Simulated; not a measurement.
# S6La6B2C2, r2SCAN: a self-consistent calculation at fixed positions

Program: an electronic-structure code (development build), plane waves with its own PAW datasets. The cell is a known structure type with other elements put in, at an estimated volume, with no exact symmetry. It was generated, and needn't be a real material.

## Input

Lengths are in Å, energies in eV and positions fractional. Keys for the starting density, mixing and convergence are left out.

```yaml
crystal:
  lattice:
    - [7.57652202, 0.06227707, 0.02325919]
    - [0.02947186, 3.91101098, 0.00632741]
    - [-1.93234768, 0.0019911, 10.40433719]
  atoms:
    - { symbol: S, position: [0.653548, 0.683835, 0.616878] }
    - { symbol: S, position: [0.326943, 0.198183, 0.409085] }
    - { symbol: La, position: [0.278255, 0.717795, 0.586662] }
    - { symbol: La, position: [0.698144, 0.212322, 0.398157] }
    - { symbol: S, position: [0.097925, 0.232354, 0.129347] }
    - { symbol: S, position: [0.909979, 0.780865, 0.892794] }
    - { symbol: La, position: [0.597647, 0.294297, 0.781209] }
    - { symbol: La, position: [0.399235, 0.77557, 0.180828] }
    - { symbol: S, position: [0.022926, 0.277427, 0.62585] }
    - { symbol: S, position: [0.947277, 0.811508, 0.368751] }
    - { symbol: La, position: [0.20995, 0.231386, 0.905425] }
    - { symbol: La, position: [0.781367, 0.749003, 0.115835] }
    - { symbol: B, position: [0.538376, 0.246045, 0.026356] }
    - { symbol: B, position: [0.465581, 0.740772, 0.955347] }
    - { symbol: C, position: [0.392927, 0.743467, 0.828371] }
    - { symbol: C, position: [0.597186, 0.272392, 0.182983] }
kpoints:
  mp_grid: { grid: [3, 5, 2], shift: [0.5, 0.5, 0.5] }
magnetization:
  spin_polarized: false
scf:
  occupations: { method: fermi_dirac }
  lower_state_search: "off"
hamiltonian:
  pseudopotentials: { kind: paw }
  xc: r2scan
basis:
  ecutwfc: 500
```

## Result

- Free energy: -43856.0576 eV per cell, -2741.0036 eV per atom (its zero depends on the PAW datasets)
- Energy extrapolated to zero smearing: -43855.9786 eV per cell
- Valence electrons: 116
- k-points at the start of the run: 15
- Spin: not polarised

Electrons near each atom are the smooth valence density's integral over a sphere (radii in Å: S 1.32, La 1.40, B 1.15, C 1.06). The spheres may overlap, only waves up to 11 Å⁻¹ are summed, and the values aren't ionic charges.

| Atom | Electrons |
|---|---|
| S 1 | 5.58 |
| S 2 | 5.42 |
| La 3 | 8.34 |
| La 4 | 8.45 |
| S 5 | 5.42 |
| S 6 | 5.38 |
| La 7 | 8.46 |
| La 8 | 8.43 |
| S 9 | 5.33 |
| S 10 | 5.46 |
| La 11 | 8.38 |
| La 12 | 8.41 |
| B 13 | 3.04 |
| B 14 | 3.62 |
| C 15 | 4.22 |
| C 16 | 4.06 |

Long-wave Fourier components of the smooth valence density, as its integral over the cell times exp(-iG·r), in electrons:

| h k l | d, Å | Re | Im |
|---|---|---|---|
| 0 0 1 | 10.410 | 5.70 | -0.87 |
| 1 0 0 | 7.453 | -12.6 | -0.04 |
| 1 0 -1 | 6.652 | -8.55 | -0.32 |
| 1 0 1 | 5.602 | 4.57 | -1.57 |
| 0 0 2 | 5.205 | 0.21 | -2.56 |
| 1 0 -2 | 4.680 | 7.13 | -5.98 |
| 1 0 2 | 3.947 | 6.11 | -3.08 |
| 0 1 0 | 3.911 | 1.16 | -0.18 |
| 2 0 -1 | 3.727 | -0.54 | -0.39 |
| 2 0 0 | 3.726 | -5.00 | -1.22 |
| 0 1 1 | 3.665 | 1.19 | -4.26 |
| 0 1 -1 | 3.657 | 0.14 | 7.48 |
| 1 1 0 | 3.486 | 1.72 | -1.34 |
| 0 0 3 | 3.470 | -8.93 | -0.22 |

This state isn't known to be the ground state.
